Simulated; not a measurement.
# F6CsBr, r2SCAN: a self-consistent calculation at fixed positions

Program: an electronic-structure code (development build), plane waves with its own PAW datasets. The cell is a slab in vacuum. It was generated, and needn't be a real material.

## Input

Lengths are in Å, energies in eV and positions fractional. Keys for the starting density, mixing and convergence are left out.

```yaml
crystal:
  lattice:
    - [5.147596, 0.0, 0.0]
    - [-0.524804, 5.149982, 0.0]
    - [0.0, 0.0, 16.063355]
  atoms:
    - { symbol: F, position: [0.76189, 0.634286, 0.158371] }
    - { symbol: F, position: [0.069108, 0.789813, 0.034172] }
    - { symbol: F, position: [0.681669, 0.050367, 0.068242] }
    - { symbol: F, position: [0.152883, 0.252286, 0.10509] }
    - { symbol: F, position: [0.837167, 0.092747, 0.22328] }
    - { symbol: F, position: [0.227259, 0.841306, 0.19012] }
    - { symbol: Cs, position: [0.407133, 0.371994, 0.292962] }
    - { symbol: Br, position: [0.96116, 0.939274, 0.129977] }
kpoints:
  mp_grid: { grid: [4, 4, 1], shift: [0.5, 0.5, 0.0] }
magnetization:
  spin_polarized: false
scf:
  occupations: { method: fermi_dirac }
  lower_state_search: "off"
hamiltonian:
  pseudopotentials: { kind: paw }
  xc: r2scan
basis:
  ecutwfc: 500
```

## Result

- Free energy: -13330.9258 eV per cell, -1666.3657 eV per atom (its zero depends on the PAW datasets)
- Energy extrapolated to zero smearing: -13330.9258 eV per cell
- Valence electrons: 58
- k-points at the start of the run: 8
- Spin: not polarised

Electrons near each atom are the smooth valence density's integral over a sphere (radii in Å: F 0.96, Cs 1.40, Br 1.40). The spheres may overlap, only waves up to 11 Å⁻¹ are summed, and the values aren't ionic charges.

| Atom | Electrons |
|---|---|
| F 1 | 6.72 |
| F 2 | 6.68 |
| F 3 | 6.67 |
| F 4 | 6.69 |
| F 5 | 6.76 |
| F 6 | 6.76 |
| Cs 7 | 6.66 |
| Br 8 | 7.65 |

Long-wave Fourier components of the smooth valence density, as its integral over the cell times exp(-iG·r), in electrons:

| h k l | d, Å | Re | Im |
|---|---|---|---|
| 0 0 1 | 16.063 | 28.8 | -40.8 |
| 0 0 2 | 8.032 | -8.56 | -29.9 |
| 0 0 3 | 5.354 | -10.3 | -7.34 |
| 0 1 0 | 5.150 | 12.5 | 1.92 |
| 1 0 0 | 5.121 | 11.2 | 1.40 |
| 0 1 1 | 4.904 | 10.0 | -1.59 |
| 0 1 -1 | 4.904 | 11.3 | 12.4 |
| 1 0 1 | 4.879 | 12.8 | -3.32 |
| 1 0 -1 | 4.879 | 10.1 | 7.67 |
| 0 1 2 | 4.335 | 7.34 | -7.49 |
| 0 1 -2 | 4.335 | -2.80 | 13.9 |
| 1 0 2 | 4.318 | 7.60 | -12.6 |
| 1 0 -2 | 4.318 | -0.18 | 11.2 |
| 0 0 4 | 4.016 | -2.44 | -2.83 |

This state isn't known to be the ground state.
